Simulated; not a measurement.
# PtS2B2Pr2Pd6, PBE: a self-consistent calculation at fixed positions

Program: an electronic-structure code (development build), plane waves with its own PAW datasets. The cell is a stack of two films. It was generated, and needn't be a real material.

## Input

Lengths are in Å, energies in eV and positions fractional. Keys for the starting density, mixing and convergence are left out.

```yaml
crystal:
  lattice:
    - [6.100053, 0.004726, -0.008747]
    - [0.517178, 3.817794, 0.006665]
    - [-0.013133, 0.017696, 9.139461]
  atoms:
    - { symbol: Pt, position: [0.486106, 0.052406, 0.123258] }
    - { symbol: S, position: [0.69549, 0.451136, 0.106049] }
    - { symbol: S, position: [0.169613, 0.7514, 0.153076] }
    - { symbol: B, position: [0.025362, 0.667068, 0.539778] }
    - { symbol: B, position: [0.505187, 0.629156, 0.891912] }
    - { symbol: Pr, position: [0.515831, 0.132623, 0.528976] }
    - { symbol: Pr, position: [0.045701, 0.106047, 0.897287] }
    - { symbol: Pd, position: [0.718444, 0.633432, 0.346297] }
    - { symbol: Pd, position: [0.241049, 0.57912, 0.735561] }
    - { symbol: Pd, position: [0.988136, 0.147622, 0.52556] }
    - { symbol: Pd, position: [0.515897, 0.134557, 0.880385] }
    - { symbol: Pd, position: [0.218103, 0.582591, 0.375762] }
    - { symbol: Pd, position: [0.783009, 0.596422, 0.707765] }
kpoints:
  mp_grid: { grid: [3, 5, 2], shift: [0.5, 0.5, 0.0] }
magnetization:
  spin_polarized: false
scf:
  occupations: { method: fermi_dirac }
  lower_state_search: "off"
hamiltonian:
  pseudopotentials: { kind: paw }
  xc: pbe
basis:
  ecutwfc: 420
```

## Result

- Free energy: -70344.9945 eV per cell, -5411.1534 eV per atom (its zero depends on the PAW datasets)
- Energy extrapolated to zero smearing: -70344.5081 eV per cell
- Valence electrons: 170
- k-points at the start of the run: 16
- Spin: not polarised

Electrons near each atom are the smooth valence density's integral over a sphere (radii in Å: Pt 1.40, S 1.32, B 1.15, Pr 1.40, Pd 1.40). The spheres may overlap, only waves up to 11 Å⁻¹ are summed, and the values aren't ionic charges.

| Atom | Electrons |
|---|---|
| Pt 1 | 17.46 |
| S 2 | 5.75 |
| S 3 | 5.57 |
| B 4 | 3.64 |
| B 5 | 3.18 |
| Pr 6 | 10.57 |
| Pr 7 | 10.55 |
| Pd 8 | 17.35 |
| Pd 9 | 17.64 |
| Pd 10 | 17.83 |
| Pd 11 | 18.20 |
| Pd 12 | 17.76 |
| Pd 13 | 17.49 |

Long-wave Fourier components of the smooth valence density, as its integral over the cell times exp(-iG·r), in electrons:

| h k l | d, Å | Re | Im |
|---|---|---|---|
| 0 0 1 | 9.139 | -15.4 | 13.6 |
| 1 0 0 | 6.044 | -11.0 | -0.78 |
| 1 0 -1 | 5.049 | -27.0 | -11.6 |
| 1 0 1 | 5.034 | -24.4 | 5.58 |
| 0 0 2 | 4.570 | -4.66 | 12.5 |
| 0 1 0 | 3.817 | -9.15 | 1.09 |
| 1 0 -2 | 3.651 | -0.46 | -0.16 |
| 1 0 2 | 3.639 | 9.98 | -0.40 |
| 0 1 1 | 3.527 | 30.1 | -12.7 |
| 0 1 -1 | 3.518 | 11.9 | -7.39 |
| 1 1 0 | 3.444 | -13.2 | 7.57 |
| 1 1 1 | 3.225 | -11.4 | 7.68 |
| 1 1 -1 | 3.221 | -3.38 | 1.90 |
| 1 -1 0 | 3.047 | -12.6 | -6.30 |

This state isn't known to be the ground state.
